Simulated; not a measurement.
# P2Eu2Au2, PBE: a self-consistent calculation at fixed positions

Program: an electronic-structure code (development build), plane waves with its own PAW datasets. The cell is strained, with displaced atoms. It was generated, and needn't be a real material.

## Input

Lengths are in Å, energies in eV and positions fractional. Keys for the starting density, mixing and convergence are left out.

```yaml
crystal:
  lattice:
    - [4.36813, 0.012918, 0.015258]
    - [-2.172878, 3.733601, -0.02942]
    - [0.029214, -0.048177, 8.338175]
  atoms:
    - { symbol: P, position: [0.350375, 0.631847, 0.261791] }
    - { symbol: P, position: [0.642322, 0.315823, 0.739148] }
    - { symbol: Eu, position: [0.009407, 0.969176, 0.991545] }
    - { symbol: Eu, position: [0.01242, 0.999433, 0.503008] }
    - { symbol: Au, position: [0.350312, 0.68346, 0.76344] }
    - { symbol: Au, position: [0.663171, 0.316718, 0.258077] }
kpoints:
  mp_grid: { grid: [5, 5, 2], shift: [0.5, 0.5, 0.0] }
magnetization:
  spin_polarized: false
scf:
  occupations: { method: fermi_dirac }
  lower_state_search: "off"
hamiltonian:
  pseudopotentials: { kind: paw }
  xc: pbe
basis:
  ecutwfc: 420
```

## Result

- Free energy: -45335.0846 eV per cell, -7555.8474 eV per atom (its zero depends on the PAW datasets)
- Energy extrapolated to zero smearing: -45334.1997 eV per cell
- Valence electrons: 82
- k-points at the start of the run: 26
- Spin: not polarised

Electrons near each atom are the smooth valence density's integral over a sphere (radii in Å: P 1.39, Eu 1.40, Au 1.40). The spheres may overlap, only waves up to 11 Å⁻¹ are summed, and the values aren't ionic charges.

| Atom | Electrons |
|---|---|
| P 1 | 4.59 |
| P 2 | 4.62 |
| Eu 3 | 14.70 |
| Eu 4 | 14.70 |
| Au 5 | 18.02 |
| Au 6 | 17.99 |

Long-wave Fourier components of the smooth valence density, as its integral over the cell times exp(-iG·r), in electrons:

| h k l | d, Å | Re | Im |
|---|---|---|---|
| 0 0 1 | 8.338 | -0.05 | 1.07 |
| 0 0 2 | 4.169 | -10.4 | 4.83 |
| 1 0 0 | 3.782 | 4.26 | -1.01 |
| 1 -1 0 | 3.762 | 5.95 | -2.94 |
| 0 1 0 | 3.740 | 8.52 | 1.77 |
| 1 -1 1 | 3.445 | -17.9 | 0.74 |
| 1 0 1 | 3.444 | 17.9 | -1.45 |
| 1 0 -1 | 3.444 | -18.1 | -1.04 |
| 0 1 -1 | 3.427 | 19.8 | 2.25 |
| 1 -1 -1 | 3.414 | 17.0 | -1.40 |
| 0 1 1 | 3.397 | -20.1 | 5.08 |
| 1 -1 2 | 2.810 | 29.5 | -4.41 |
| 1 0 2 | 2.801 | 32.7 | -2.83 |
| 1 0 -2 | 2.801 | 30.8 | -0.76 |

This state isn't known to be the ground state.
